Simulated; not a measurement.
# Cu4O8YBa2, PBE +U: a self-consistent calculation at fixed positions

Program: an electronic-structure code (development build), plane waves with its own PAW datasets. The cell matches entry 1540332 of the Crystallography Open Database, at 0.980 times its volume per atom.

## Input

Lengths are in Å, energies in eV and positions fractional. Keys for the starting density, mixing and convergence are left out.

```yaml
crystal:
  lattice:
    - [-3.82946473, 0.0, 0.0]
    - [0.0, -1.92167643, 13.29543902]
    - [0.0, 1.92167643, 13.29543902]
  atoms:
    - { symbol: Cu, position: [0.0, 0.0668, 0.0668] }
    - { symbol: Cu, position: [0.0, 0.9332, 0.9332] }
    - { symbol: O, position: [0.0, 0.5538, 0.5538] }
    - { symbol: O, position: [0.0, 0.4462, 0.4462] }
    - { symbol: Cu, position: [0.0, 0.21316, 0.21316] }
    - { symbol: Cu, position: [0.0, 0.78684, 0.78684] }
    - { symbol: "Y", position: [0.5, 0.0, 0.0] }
    - { symbol: O, position: [0.0, 0.14375, 0.14375] }
    - { symbol: O, position: [0.0, 0.85625, 0.85625] }
    - { symbol: O, position: [0.5, 0.05418, 0.05418] }
    - { symbol: O, position: [0.5, 0.94582, 0.94582] }
    - { symbol: O, position: [0.0, 0.71619, 0.71619] }
    - { symbol: O, position: [0.0, 0.28381, 0.28381] }
    - { symbol: Ba, position: [0.5, 0.63154, 0.63154] }
    - { symbol: Ba, position: [0.5, 0.36846, 0.36846] }
kpoints:
  mp_grid: { grid: [5, 5, 5], shift: [0.0, 0.0, 0.0] }
magnetization:
  spin_polarized: true
scf:
  occupations: { method: fermi_dirac }
hamiltonian:
  pseudopotentials: { kind: paw }
  xc: pbe
  hubbard:
    projectors: all-electron-ortho-atomic
    sites: [{ species: Cu, l: d, u_eff: 2.02 }]
basis:
  ecutwfc: 420
```

## Result

- Free energy: -46770.7929 eV per cell, -3118.0529 eV per atom (its zero depends on the PAW datasets)
- Energy extrapolated to zero smearing: -46770.7309 eV per cell
- Valence electrons: 155
- k-points at the start of the run: 27
- Spin: collinear, with every site's spin moment under 0.01 μB

Electrons near each atom are the smooth valence density's integral over a sphere (radii in Å: Cu 1.40, O 0.95, Y 1.40, Ba 1.40). The spheres may overlap, only waves up to 11 Å⁻¹ are summed, and the values aren't ionic charges.

| Atom | Electrons |
|---|---|
| Cu 1 | 19.56 |
| Cu 2 | 19.56 |
| O 3 | 5.63 |
| O 4 | 5.63 |
| Cu 5 | 19.45 |
| Cu 6 | 19.45 |
| Y 7 | 13.24 |
| O 8 | 5.69 |
| O 9 | 5.69 |
| O 10 | 6.34 |
| O 11 | 6.34 |
| O 12 | 5.65 |
| O 13 | 5.65 |
| Ba 14 | 7.45 |
| Ba 15 | 7.45 |

Long-wave Fourier components of the smooth valence density, as its integral over the cell times exp(-iG·r), in electrons:

| h k l | d, Å | Re | Im |
|---|---|---|---|
| 0 1 1 | 13.295 | 5.30 | 0.00 |
| 0 2 2 | 6.648 | 13.4 | 0.00 |
| 0 3 3 | 4.432 | -28.1 | 0.00 |
| 1 0 0 | 3.829 | 67.8 | 0.00 |
| 0 0 1 | 3.804 | 40.0 | 0.00 |
| 0 1 0 | 3.804 | 40.0 | 0.00 |
| 1 1 1 | 3.680 | -23.7 | 0.00 |
| 1 -1 -1 | 3.680 | -23.7 | 0.00 |
| 0 1 2 | 3.526 | -0.13 | 0.00 |
| 0 2 1 | 3.526 | -0.13 | 0.00 |
| 0 4 4 | 3.324 | -37.0 | 0.00 |
| 1 2 2 | 3.318 | 14.9 | 0.00 |
| 1 -2 -2 | 3.318 | 14.9 | 0.00 |
| 0 2 3 | 3.115 | 11.8 | 0.00 |

This state isn't known to be the ground state.
